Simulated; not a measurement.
# Hg2Cl7PdEu2, PBE: a self-consistent calculation at fixed positions

Program: an electronic-structure code (development build), plane waves with its own PAW datasets. The cell is a crystal's, with a point defect. It was generated, and needn't be a real material.

## Input

Lengths are in Å, energies in eV and positions fractional. Keys for the starting density, mixing and convergence are left out.

```yaml
crystal:
  lattice:
    - [5.757091, 3.238464, -0.111823]
    - [5.809873, -3.327081, -0.156032]
    - [3.608119, -0.085914, -9.3871]
  atoms:
    - { symbol: Hg, position: [0.143389, 0.119094, 0.603485] }
    - { symbol: Hg, position: [0.906863, 0.815811, 0.392082] }
    - { symbol: Cl, position: [0.88751, 0.93218, 0.679266] }
    - { symbol: Cl, position: [0.093998, 0.064913, 0.315349] }
    - { symbol: Cl, position: [0.860846, 0.348954, 0.899168] }
    - { symbol: Cl, position: [0.619055, 0.107799, 0.152461] }
    - { symbol: Cl, position: [0.106927, 0.636976, 0.135596] }
    - { symbol: Cl, position: [0.354739, 0.921937, 0.852815] }
    - { symbol: Pd, position: [0.996488, 0.983222, 0.994957], spin: 1.0 }
    - { symbol: Eu, position: [0.355419, 0.371947, 0.826564], spin: 7.0 }
    - { symbol: Eu, position: [0.672029, 0.596659, 0.167295], spin: 7.0 }
    - { symbol: Cl, position: [0.631614, 0.695329, 0.500707] }
kpoints:
  mp_grid: { grid: [3, 3, 2], shift: [0.0, 0.0, 0.5] }
magnetization:
  spin_polarized: true
scf:
  occupations: { method: gaussian, width: 0.0104 }
hamiltonian:
  pseudopotentials: { kind: paw }
  xc: pbe
basis:
  ecutwfc: 420
```

## Result

- Free energy: -59699.0344 eV per cell, -4974.9195 eV per atom (its zero depends on the PAW datasets)
- Energy extrapolated to zero smearing: -59699.0343 eV per cell
- Valence electrons: 141
- k-points at the start of the run: 9
- Spin: collinear
- Total spin moment of the cell: about 13.6 μB

Electrons near each atom are the smooth valence density's integral over a sphere (radii in Å: Hg 1.40, Cl 1.28, Pd 1.40, Eu 1.40). The spheres may overlap, only waves up to 11 Å⁻¹ are summed, and the values aren't ionic charges. The spin moments are the program's own, from other spheres that don't overlap.

| Atom | Electrons | Spin moment, μB |
|---|---|---|
| Hg 1 | 18.61 | -0.01 |
| Hg 2 | 18.70 | 0.01 |
| Cl 3 | 6.24 | -0.02 |
| Cl 4 | 6.21 | 0.00 |
| Cl 5 | 6.43 | -0.04 |
| Cl 6 | 6.25 | -0.04 |
| Cl 7 | 6.40 | -0.03 |
| Cl 8 | 6.32 | -0.05 |
| Pd 9 | 17.89 | -0.21 |
| Eu 10 | 14.67 | 6.90 |
| Eu 11 | 14.69 | 6.89 |
| Cl 12 | 6.33 | 0.00 |

Long-wave Fourier components of the smooth valence density, as its integral over the cell times exp(-iG·r), in electrons:

| h k l | d, Å | Re | Im |
|---|---|---|---|
| 0 0 1 | 9.300 | 7.51 | -0.70 |
| 1 1 1 | 5.660 | 22.5 | 7.43 |
| 0 1 0 | 5.620 | 25.6 | 7.72 |
| 1 0 0 | 5.571 | 31.6 | 2.56 |
| 1 1 0 | 5.350 | 9.56 | -2.90 |
| 0 1 1 | 5.333 | 17.0 | -2.29 |
| 1 0 1 | 5.230 | 19.3 | -3.67 |
| 0 0 2 | 4.650 | 4.77 | -0.01 |
| 1 1 2 | 4.445 | -14.6 | -5.97 |
| 1 0 -1 | 4.428 | -35.7 | 5.43 |
| 0 1 -1 | 4.416 | -37.3 | -13.5 |
| 1 1 -1 | 4.023 | 11.6 | 3.92 |
| 0 1 2 | 4.023 | 12.0 | 4.82 |
| 1 0 2 | 3.953 | 21.8 | 6.18 |

This state isn't known to be the ground state.
